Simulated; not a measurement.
# Gd2O4Cu2, PBE: a self-consistent calculation at fixed positions

Program: an electronic-structure code (development build), plane waves with its own PAW datasets. The cell is a known structure type with other elements put in, then strained and with its atoms displaced. It was generated, and needn't be a real material.

## Input

Lengths are in Å, energies in eV and positions fractional. Keys for the starting density, mixing and convergence are left out.

```yaml
crystal:
  lattice:
    - [1.883972, 3.199407, -0.031165]
    - [-1.681673, 3.082609, 0.150187]
    - [-0.584383, 0.221434, 11.403483]
  atoms:
    - { symbol: Gd, position: [0.003415, 0.015411, 0.003006] }
    - { symbol: Gd, position: [0.965298, 0.066686, 0.500056] }
    - { symbol: O, position: [0.302765, 0.367248, 0.084662] }
    - { symbol: O, position: [0.677991, 0.651793, 0.584845] }
    - { symbol: O, position: [0.37071, 0.332217, 0.417736] }
    - { symbol: O, position: [0.677877, 0.621576, 0.898057] }
    - { symbol: Cu, position: [0.295822, 0.345197, 0.240036] }
    - { symbol: Cu, position: [0.680283, 0.631491, 0.740091] }
kpoints:
  mp_grid: { grid: [6, 6, 2], shift: [0.0, 0.5, 0.0] }
magnetization:
  spin_polarized: false
scf:
  occupations: { method: fermi_dirac }
  lower_state_search: "off"
hamiltonian:
  pseudopotentials: { kind: paw }
  xc: pbe
basis:
  ecutwfc: 420
```

## Result

- Free energy: -34176.8731 eV per cell, -4272.1091 eV per atom (its zero depends on the PAW datasets)
- Energy extrapolated to zero smearing: -34176.1569 eV per cell
- Valence electrons: 98
- k-points at the start of the run: 36
- Spin: not polarised

Electrons near each atom are the smooth valence density's integral over a sphere (radii in Å: Gd 1.40, O 0.95, Cu 1.40). The spheres may overlap, only waves up to 11 Å⁻¹ are summed, and the values aren't ionic charges.

| Atom | Electrons |
|---|---|
| Gd 1 | 16.16 |
| Gd 2 | 16.13 |
| O 3 | 5.78 |
| O 4 | 5.77 |
| O 5 | 5.69 |
| O 6 | 5.72 |
| Cu 7 | 18.79 |
| Cu 8 | 19.18 |

Long-wave Fourier components of the smooth valence density, as its integral over the cell times exp(-iG·r), in electrons:

| h k l | d, Å | Re | Im |
|---|---|---|---|
| 0 0 1 | 11.351 | -0.41 | 0.32 |
| 0 0 2 | 5.676 | 5.36 | -4.49 |
| 0 0 3 | 3.784 | -1.89 | -1.01 |
| 1 0 0 | 3.180 | 2.46 | 1.93 |
| 1 1 0 | 3.134 | -0.62 | -5.67 |
| 1 0 -1 | 3.120 | 38.0 | -3.24 |
| 1 1 1 | 3.055 | 33.6 | 5.37 |
| 1 0 1 | 3.007 | -33.3 | -7.40 |
| 0 1 0 | 3.000 | -9.05 | -7.09 |
| 1 1 -1 | 2.988 | -33.3 | -1.27 |
| 0 1 1 | 2.981 | -29.9 | -0.80 |
| 1 0 -2 | 2.862 | 27.6 | 2.79 |
| 0 0 4 | 2.838 | 37.4 | 5.09 |
| 0 1 -1 | 2.826 | 28.9 | 3.99 |

This state isn't known to be the ground state.
